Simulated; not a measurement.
# YTl3, PBE: a self-consistent calculation at fixed positions

Program: an electronic-structure code (development build), plane waves with its own PAW datasets. The cell is a known structure type with other elements put in, then strained and with its atoms displaced. It was generated, and needn't be a real material.

## Input

Lengths are in Å, energies in eV and positions fractional. Keys for the starting density, mixing and convergence are left out.

```yaml
crystal:
  lattice:
    - [4.58223, 0.019077, -0.108841]
    - [0.019077, 4.822814, -0.071624]
    - [-0.108841, -0.071624, 4.684448]
  atoms:
    - { symbol: "Y", position: [0.989162, 0.985171, 0.05157] }
    - { symbol: Tl, position: [0.978612, 0.503998, 0.466606] }
    - { symbol: Tl, position: [0.451175, 0.979654, 0.501894] }
    - { symbol: Tl, position: [0.467151, 0.588345, 0.97709] }
kpoints:
  mp_grid: { grid: [4, 4, 4], shift: [0.0, 0.0, 0.0] }
magnetization:
  spin_polarized: false
scf:
  occupations: { method: fermi_dirac }
  lower_state_search: "off"
hamiltonian:
  pseudopotentials: { kind: paw }
  xc: pbe
basis:
  ecutwfc: 420
```

## Result

- Free energy: -38181.2644 eV per cell, -9545.3161 eV per atom (its zero depends on the PAW datasets)
- Energy extrapolated to zero smearing: -38181.2383 eV per cell
- Valence electrons: 50
- k-points at the start of the run: 36
- Spin: not polarised

Electrons near each atom are the smooth valence density's integral over a sphere (radii in Å: Y 1.40, Tl 1.40). The spheres may overlap, only waves up to 11 Å⁻¹ are summed, and the values aren't ionic charges.

| Atom | Electrons |
|---|---|
| Y 1 | 8.92 |
| Tl 2 | 11.37 |
| Tl 3 | 11.42 |
| Tl 4 | 11.42 |

Long-wave Fourier components of the smooth valence density, as its integral over the cell times exp(-iG·r), in electrons:

| h k l | d, Å | Re | Im |
|---|---|---|---|
| 0 1 0 | 4.821 | -0.69 | 7.48 |
| 0 0 1 | 4.679 | -2.36 | -3.00 |
| 1 0 0 | 4.578 | -1.51 | -3.10 |
| 0 1 -1 | 3.409 | -0.74 | 4.62 |
| 1 0 -1 | 3.352 | -2.67 | 4.76 |
| 1 1 0 | 3.332 | -1.67 | -5.74 |
| 0 1 1 | 3.309 | -1.50 | 2.27 |
| 1 -1 0 | 3.308 | -3.79 | 2.48 |
| 1 0 1 | 3.198 | -1.52 | -4.34 |
| 1 1 -1 | 2.787 | 21.8 | 1.35 |
| 1 -1 -1 | 2.718 | 21.5 | 5.75 |
| 1 -1 1 | 2.684 | 19.5 | 6.37 |
| 1 1 1 | 2.646 | 21.2 | 2.37 |
| 0 2 0 | 2.410 | 16.3 | -2.83 |

This state isn't known to be the ground state.
